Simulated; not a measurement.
# CsBr, r2SCAN: a self-consistent calculation at fixed positions

Program: an electronic-structure code (development build), plane waves with its own PAW datasets. The cell is a known structure type with other elements put in, at an estimated volume. It was generated, and needn't be a real material.

## Input

Lengths are in Å, energies in eV and positions fractional. Keys for the starting density, mixing and convergence are left out.

```yaml
crystal:
  lattice:
    - [4.387284, 0.0, 0.0]
    - [0.0, 4.387284, 0.0]
    - [0.0, 0.0, 4.387284]
  atoms:
    - { symbol: Cs, position: [0.0, 0.0, 0.0] }
    - { symbol: Br, position: [0.5, 0.5, 0.5] }
kpoints:
  mp_grid: { grid: [4, 4, 4], shift: [0.0, 0.0, 0.0] }
magnetization:
  spin_polarized: false
scf:
  occupations: { method: gaussian, width: 0.0853 }
  lower_state_search: "off"
hamiltonian:
  pseudopotentials: { kind: paw }
  xc: r2scan
basis:
  ecutwfc: 500
```

## Result

- Free energy: -8482.8290 eV per cell, -4241.4145 eV per atom (its zero depends on the PAW datasets)
- Energy extrapolated to zero smearing: -8482.8290 eV per cell
- Valence electrons: 16
- k-points at the start of the run: 10
- Spin: not polarised

Electrons near each atom are the smooth valence density's integral over a sphere (radii in Å: Cs 1.40, Br 1.40). The spheres may overlap, only waves up to 11 Å⁻¹ are summed, and the values aren't ionic charges.

| Atom | Electrons |
|---|---|
| Cs 1 | 6.68 |
| Br 2 | 6.10 |

Long-wave Fourier components of the smooth valence density, as its integral over the cell times exp(-iG·r), in electrons:

| h k l | d, Å | Re | Im |
|---|---|---|---|
| 0 0 1 | 4.387 | 0.31 | 0.00 |
| 0 1 0 | 4.387 | 0.31 | 0.00 |
| 1 0 0 | 4.387 | 0.31 | 0.00 |
| 0 1 1 | 3.102 | 6.27 | 0.00 |
| 0 1 -1 | 3.102 | 6.27 | 0.00 |
| 1 0 1 | 3.102 | 6.27 | 0.00 |
| 1 0 -1 | 3.102 | 6.27 | 0.00 |
| 1 1 0 | 3.102 | 6.27 | 0.00 |
| 1 -1 0 | 3.102 | 6.27 | 0.00 |
| 1 1 1 | 2.533 | 0.07 | 0.00 |
| 1 1 -1 | 2.533 | 0.07 | 0.00 |
| 1 -1 1 | 2.533 | 0.07 | 0.00 |
| 1 -1 -1 | 2.533 | 0.07 | 0.00 |
| 0 0 2 | 2.194 | 2.22 | 0.00 |

This state isn't known to be the ground state.
